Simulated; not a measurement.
# Cs2Rh2Cd2Au6, a composed functional: a self-consistent calculation at fixed positions

Program: an electronic-structure code (development build), plane waves with its own PAW datasets. The cell is a known structure type with other elements put in, at an estimated volume. It was generated, and needn't be a real material.

## Input

Lengths are in Å, energies in eV and positions fractional. Keys for the starting density, mixing and convergence are left out.

```yaml
crystal:
  lattice:
    - [4.00582079, 0.0, 0.0]
    - [2.0029104, -7.44976838, 0.0]
    - [0.0, 0.0, -10.49173074]
  atoms:
    - { symbol: Cs, position: [0.74723, 0.50554, 0.75] }
    - { symbol: Cs, position: [0.25277, 0.49446, 0.25] }
    - { symbol: Rh, position: [0.0, 0.0, 0.5] }
    - { symbol: Rh, position: [0.0, 0.0, 0.0] }
    - { symbol: Cd, position: [0.45971, 0.08058, 0.75] }
    - { symbol: Cd, position: [0.54029, 0.91942, 0.25] }
    - { symbol: Au, position: [0.37517, 0.24966, 0.54772] }
    - { symbol: Au, position: [0.62483, 0.75034, 0.04772] }
    - { symbol: Au, position: [0.62483, 0.75034, 0.45228] }
    - { symbol: Au, position: [0.37517, 0.24966, 0.95228] }
    - { symbol: Au, position: [0.06411, 0.87178, 0.75] }
    - { symbol: Au, position: [0.93589, 0.12822, 0.25] }
kpoints:
  mp_grid: { grid: [5, 3, 2], shift: [0.0, 0.0, 0.5] }
magnetization:
  spin_polarized: false
scf:
  occupations: { method: fermi_dirac, width: 0.0595 }
  lower_state_search: "off"
hamiltonian:
  pseudopotentials: { kind: paw }
  xc: { exchange: r2scan, correlation: pbe }
basis:
  ecutwfc: 500
```

## Result

- Free energy: -119701.1403 eV per cell, -9975.0950 eV per atom (its zero depends on the PAW datasets)
- Energy extrapolated to zero smearing: -119701.1043 eV per cell
- Valence electrons: 206
- k-points at the start of the run: 8
- Spin: not polarised

Electrons near each atom are the smooth valence density's integral over a sphere (radii in Å: Cs 1.40, Rh 1.40, Cd 1.40, Au 1.40). The spheres may overlap, only waves up to 11 Å⁻¹ are summed, and the values aren't ionic charges.

| Atom | Electrons |
|---|---|
| Cs 1 | 6.72 |
| Cs 2 | 6.72 |
| Rh 3 | 16.01 |
| Rh 4 | 16.01 |
| Cd 5 | 19.07 |
| Cd 6 | 19.07 |
| Au 7 | 17.88 |
| Au 8 | 17.88 |
| Au 9 | 17.88 |
| Au 10 | 17.88 |
| Au 11 | 17.95 |
| Au 12 | 17.95 |

Long-wave Fourier components of the smooth valence density, as its integral over the cell times exp(-iG·r), in electrons:

| h k l | d, Å | Re | Im |
|---|---|---|---|
| 0 1 0 | 7.450 | 73.7 | 0.00 |
| 0 1 1 | 6.074 | 12.6 | 0.00 |
| 0 1 -1 | 6.074 | -12.6 | 0.00 |
| 0 0 2 | 5.246 | 3.64 | 0.00 |
| 0 1 2 | 4.289 | -11.9 | 0.00 |
| 0 1 -2 | 4.289 | -11.9 | 0.00 |
| 1 0 0 | 3.868 | -18.5 | 0.00 |
| 1 1 0 | 3.868 | -18.5 | 0.00 |
| 0 2 0 | 3.725 | -6.90 | 0.00 |
| 1 0 1 | 3.630 | 21.3 | 0.00 |
| 1 0 -1 | 3.630 | -21.3 | 0.00 |
| 1 1 1 | 3.630 | -21.3 | 0.00 |
| 1 1 -1 | 3.630 | 21.3 | 0.00 |
| 0 2 1 | 3.510 | -0.91 | 0.00 |

This state isn't known to be the ground state.
